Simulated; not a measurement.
# B6Si, a composed functional: a self-consistent calculation at fixed positions

Program: an electronic-structure code (development build), plane waves with its own PAW datasets. The cell matches entry 1511645 of the Crystallography Open Database, at 1.033 times its volume per atom.

## Input

Lengths are in Å, energies in eV and positions fractional. Keys for the starting density, mixing and convergence are left out.

```yaml
crystal:
  lattice:
    - [4.175025, 0.0, 0.0]
    - [0.0, 4.175025, 0.0]
    - [0.0, 0.0, 4.175025]
  atoms:
    - { symbol: B, position: [0.21, 0.5, 0.5] }
    - { symbol: B, position: [0.5, 0.21, 0.5] }
    - { symbol: B, position: [0.79, 0.5, 0.5] }
    - { symbol: B, position: [0.5, 0.79, 0.5] }
    - { symbol: B, position: [0.5, 0.5, 0.21] }
    - { symbol: B, position: [0.5, 0.5, 0.79] }
    - { symbol: Si, position: [0.0, 0.0, 0.0] }
kpoints:
  mp_grid: { grid: [4, 4, 4], shift: [0.5, 0.5, 0.5] }
magnetization:
  spin_polarized: false
scf:
  occupations: { method: fermi_dirac, width: 0.0983 }
  lower_state_search: "off"
hamiltonian:
  pseudopotentials: { kind: paw }
  xc: { exchange: pbe, correlation: pbe }
basis:
  ecutwfc: 420
```

## Result

- Free energy: -1567.8584 eV per cell, -223.9798 eV per atom (its zero depends on the PAW datasets)
- Energy extrapolated to zero smearing: -1567.8583 eV per cell
- Valence electrons: 22
- k-points at the start of the run: 4
- Spin: not polarised

Electrons near each atom are the smooth valence density's integral over a sphere (radii in Å: B 1.15, Si 1.40). The spheres may overlap, only waves up to 11 Å⁻¹ are summed, and the values aren't ionic charges.

| Atom | Electrons |
|---|---|
| B 1 | 3.57 |
| B 2 | 3.57 |
| B 3 | 3.57 |
| B 4 | 3.57 |
| B 5 | 3.57 |
| B 6 | 3.57 |
| Si 7 | 2.40 |

Long-wave Fourier components of the smooth valence density, as its integral over the cell times exp(-iG·r), in electrons:

| h k l | d, Å | Re | Im |
|---|---|---|---|
| 0 0 1 | 4.175 | -5.37 | 0.00 |
| 0 1 0 | 4.175 | -5.37 | 0.00 |
| 1 0 0 | 4.175 | -5.37 | 0.00 |
| 0 1 1 | 2.952 | 2.23 | 0.00 |
| 0 1 -1 | 2.952 | 2.23 | 0.00 |
| 1 0 1 | 2.952 | 2.23 | 0.00 |
| 1 0 -1 | 2.952 | 2.23 | 0.00 |
| 1 1 0 | 2.952 | 2.23 | 0.00 |
| 1 -1 0 | 2.952 | 2.23 | 0.00 |
| 1 1 1 | 2.410 | 1.77 | 0.00 |
| 1 1 -1 | 2.410 | 1.77 | 0.00 |
| 1 -1 1 | 2.410 | 1.77 | 0.00 |
| 1 -1 -1 | 2.410 | 1.77 | 0.00 |
| 0 0 2 | 2.087 | 1.56 | 0.00 |

This state isn't known to be the ground state.
